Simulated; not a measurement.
# BeF6Li2, a composed functional: a self-consistent calculation at fixed positions

Program: an electronic-structure code (development build), plane waves with its own PAW datasets. The cell is a slab in vacuum. It was generated, and needn't be a real material.

## Input

Lengths are in Å, energies in eV and positions fractional. Keys for the starting density, mixing and convergence are left out.

```yaml
crystal:
  lattice:
    - [4.573361, 0.0, 0.0]
    - [-0.281992, -4.781795, 0.0]
    - [0.0, 0.0, 15.874713]
  atoms:
    - { symbol: Be, position: [0.972936, 0.243743, 0.131888] }
    - { symbol: F, position: [0.234458, 0.100441, 0.21263] }
    - { symbol: F, position: [0.236668, 0.568972, 0.130233] }
    - { symbol: F, position: [0.264784, 0.128009, 0.054999] }
    - { symbol: F, position: [0.708473, 0.901127, 0.125148] }
    - { symbol: F, position: [0.755517, 0.391621, 0.042167] }
    - { symbol: F, position: [0.721777, 0.386756, 0.216678] }
    - { symbol: Li, position: [0.481383, 0.763714, 0.226285] }
    - { symbol: Li, position: [0.48506, 0.81307, 0.048589] }
kpoints:
  mp_grid: { grid: [4, 4, 1], shift: [0.0, 0.5, 0.0] }
magnetization:
  spin_polarized: false
scf:
  occupations: { method: fermi_dirac }
  lower_state_search: "off"
hamiltonian:
  pseudopotentials: { kind: paw }
  xc:
    exchange: { pbe: { weight: 1.0, kappa: 0.507, mu: 0.1533 } }
    correlation: pbe
basis:
  ecutwfc: 420
```

## Result

- Free energy: -5301.1750 eV per cell, -589.0194 eV per atom (its zero depends on the PAW datasets)
- Energy extrapolated to zero smearing: -5300.9600 eV per cell
- Valence electrons: 50
- k-points at the start of the run: 8
- Spin: not polarised

Electrons near each atom are the smooth valence density's integral over a sphere (radii in Å: Be 1.31, F 0.96, Li 1.40). The spheres may overlap, only waves up to 11 Å⁻¹ are summed, and the values aren't ionic charges.

| Atom | Electrons |
|---|---|
| Be 1 | 2.03 |
| F 2 | 6.54 |
| F 3 | 6.57 |
| F 4 | 6.54 |
| F 5 | 6.65 |
| F 6 | 6.50 |
| F 7 | 6.53 |
| Li 8 | 2.83 |
| Li 9 | 4.16 |

Long-wave Fourier components of the smooth valence density, as its integral over the cell times exp(-iG·r), in electrons:

| h k l | d, Å | Re | Im |
|---|---|---|---|
| 0 0 1 | 15.875 | 30.5 | -32.9 |
| 0 0 2 | 7.937 | -2.13 | -31.1 |
| 0 0 3 | 5.292 | -10.4 | -9.24 |
| 0 1 0 | 4.782 | 0.27 | -7.00 |
| 0 1 1 | 4.579 | -3.50 | -4.20 |
| 0 1 -1 | 4.579 | 3.80 | -3.37 |
| 1 0 0 | 4.565 | -5.37 | -0.52 |
| 1 0 1 | 4.388 | -3.99 | 3.43 |
| 1 0 -1 | 4.388 | -2.06 | -3.64 |
| 0 1 2 | 4.096 | -0.87 | -1.04 |
| 0 1 -2 | 4.096 | 0.54 | 0.35 |
| 0 0 4 | 3.969 | 1.28 | -1.65 |
| 1 0 2 | 3.958 | -0.93 | 3.67 |
| 1 0 -2 | 3.958 | 1.70 | -1.76 |

This state isn't known to be the ground state.
